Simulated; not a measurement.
# Ce2Br4, PBE: a self-consistent calculation at fixed positions

Program: an electronic-structure code (development build), plane waves with its own PAW datasets. The cell is a known structure type with other elements put in, at an estimated volume. It was generated, and needn't be a real material.

## Input

Lengths are in Å, energies in eV and positions fractional. Keys for the starting density, mixing and convergence are left out.

```yaml
crystal:
  lattice:
    - [6.776538, 0.0, 0.0]
    - [0.0, 7.083169, 0.0]
    - [0.0, 0.0, 4.466587]
  atoms:
    - { symbol: Ce, position: [0.0, 0.0, 0.0] }
    - { symbol: Ce, position: [0.5, 0.5, 0.5] }
    - { symbol: Br, position: [0.2636, 0.3417, 0.0] }
    - { symbol: Br, position: [0.7364, 0.6583, 0.0] }
    - { symbol: Br, position: [0.7636, 0.1583, 0.5] }
    - { symbol: Br, position: [0.2364, 0.8417, 0.5] }
kpoints:
  mp_grid: { grid: [3, 3, 4], shift: [0.5, 0.5, 0.5] }
magnetization:
  spin_polarized: false
scf:
  occupations: { method: fermi_dirac }
  lower_state_search: "off"
hamiltonian:
  pseudopotentials: { kind: paw }
  xc: pbe
basis:
  ecutwfc: 420
```

## Result

- Free energy: -24292.8263 eV per cell, -4048.8044 eV per atom (its zero depends on the PAW datasets)
- Energy extrapolated to zero smearing: -24292.4066 eV per cell
- Valence electrons: 52
- k-points at the start of the run: 8
- Spin: not polarised

Electrons near each atom are the smooth valence density's integral over a sphere (radii in Å: Ce 1.40, Br 1.40). The spheres may overlap, only waves up to 11 Å⁻¹ are summed, and the values aren't ionic charges.

| Atom | Electrons |
|---|---|
| Ce 1 | 9.37 |
| Ce 2 | 9.37 |
| Br 3 | 6.15 |
| Br 4 | 6.15 |
| Br 5 | 6.15 |
| Br 6 | 6.15 |

Long-wave Fourier components of the smooth valence density, as its integral over the cell times exp(-iG·r), in electrons:

| h k l | d, Å | Re | Im |
|---|---|---|---|
| 1 1 0 | 4.896 | 16.9 | 0.00 |
| 1 -1 0 | 4.896 | 16.9 | 0.00 |
| 0 1 1 | 3.778 | 3.85 | 0.00 |
| 0 1 -1 | 3.778 | 3.85 | 0.00 |
| 1 0 1 | 3.729 | 11.1 | 0.00 |
| 1 0 -1 | 3.729 | 11.1 | 0.00 |
| 0 2 0 | 3.542 | 5.82 | 0.00 |
| 2 0 0 | 3.388 | -2.60 | 0.00 |
| 1 1 1 | 3.300 | -11.3 | 0.00 |
| 1 1 -1 | 3.300 | -11.3 | 0.00 |
| 1 -1 1 | 3.300 | 11.3 | 0.00 |
| 1 -1 -1 | 3.300 | 11.3 | 0.00 |
| 1 2 0 | 3.139 | 11.4 | 0.00 |
| 1 -2 0 | 3.139 | -11.4 | 0.00 |

This state isn't known to be the ground state.
